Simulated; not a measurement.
# Au6Re2, PBE: a self-consistent calculation at fixed positions

Program: an electronic-structure code (development build), plane waves with its own PAW datasets. The cell is a known structure type with other elements put in, at an estimated volume. It was generated, and needn't be a real material.

## Input

Lengths are in Å, energies in eV and positions fractional. Keys for the starting density, mixing and convergence are left out.

```yaml
crystal:
  lattice:
    - [5.51878619, 0.0, 0.0]
    - [0.0, 4.46660292, 0.0]
    - [0.0, 0.0, 4.86376011]
  atoms:
    - { symbol: Au, position: [0.0, 0.5, 0.67] }
    - { symbol: Au, position: [0.5, 0.0, 0.33] }
    - { symbol: Re, position: [0.0, 0.0, 0.33] }
    - { symbol: Re, position: [0.5, 0.5, 0.67] }
    - { symbol: Au, position: [0.25, 0.0, 0.833] }
    - { symbol: Au, position: [0.75, 0.0, 0.833] }
    - { symbol: Au, position: [0.75, 0.5, 0.167] }
    - { symbol: Au, position: [0.25, 0.5, 0.167] }
kpoints:
  mp_grid: { grid: [3, 4, 4], shift: [0.5, 0.5, 0.5] }
magnetization:
  spin_polarized: false
scf:
  occupations: { method: fermi_dirac }
hamiltonian:
  pseudopotentials: { kind: paw }
  xc: pbe
basis:
  ecutwfc: 420
```

## Result

- Free energy: -100625.2456 eV per cell, -12578.1557 eV per atom (its zero depends on the PAW datasets)
- Energy extrapolated to zero smearing: -100625.0865 eV per cell
- Valence electrons: 144
- k-points at the start of the run: 8
- Spin: not polarised

Electrons near each atom are the smooth valence density's integral over a sphere (radii in Å: Au 1.40, Re 1.40). The spheres may overlap, only waves up to 11 Å⁻¹ are summed, and the values aren't ionic charges.

| Atom | Electrons |
|---|---|
| Au 1 | 18.22 |
| Au 2 | 18.22 |
| Re 3 | 13.67 |
| Re 4 | 13.67 |
| Au 5 | 18.23 |
| Au 6 | 18.23 |
| Au 7 | 18.23 |
| Au 8 | 18.23 |

Long-wave Fourier components of the smooth valence density, as its integral over the cell times exp(-iG·r), in electrons:

| h k l | d, Å | Re | Im |
|---|---|---|---|
| 0 0 1 | 4.864 | 4.73 | 0.00 |
| 1 0 1 | 3.649 | 0.00 | 6.49 |
| 1 0 -1 | 3.649 | 0.00 | -6.49 |
| 1 1 0 | 3.472 | -7.31 | 0.00 |
| 1 -1 0 | 3.472 | -7.31 | 0.00 |
| 0 1 1 | 3.290 | 0.00 | 5.84 |
| 0 1 -1 | 3.290 | 0.00 | -5.84 |
| 1 1 1 | 2.826 | 3.27 | 0.00 |
| 1 1 -1 | 2.826 | 3.27 | 0.00 |
| 1 -1 1 | 2.826 | 3.27 | 0.00 |
| 1 -1 -1 | 2.826 | 3.27 | 0.00 |
| 2 0 0 | 2.759 | -6.73 | 0.00 |
| 0 0 2 | 2.432 | -35.6 | 0.00 |
| 2 0 1 | 2.400 | -33.1 | 0.00 |

This state isn't known to be the ground state.
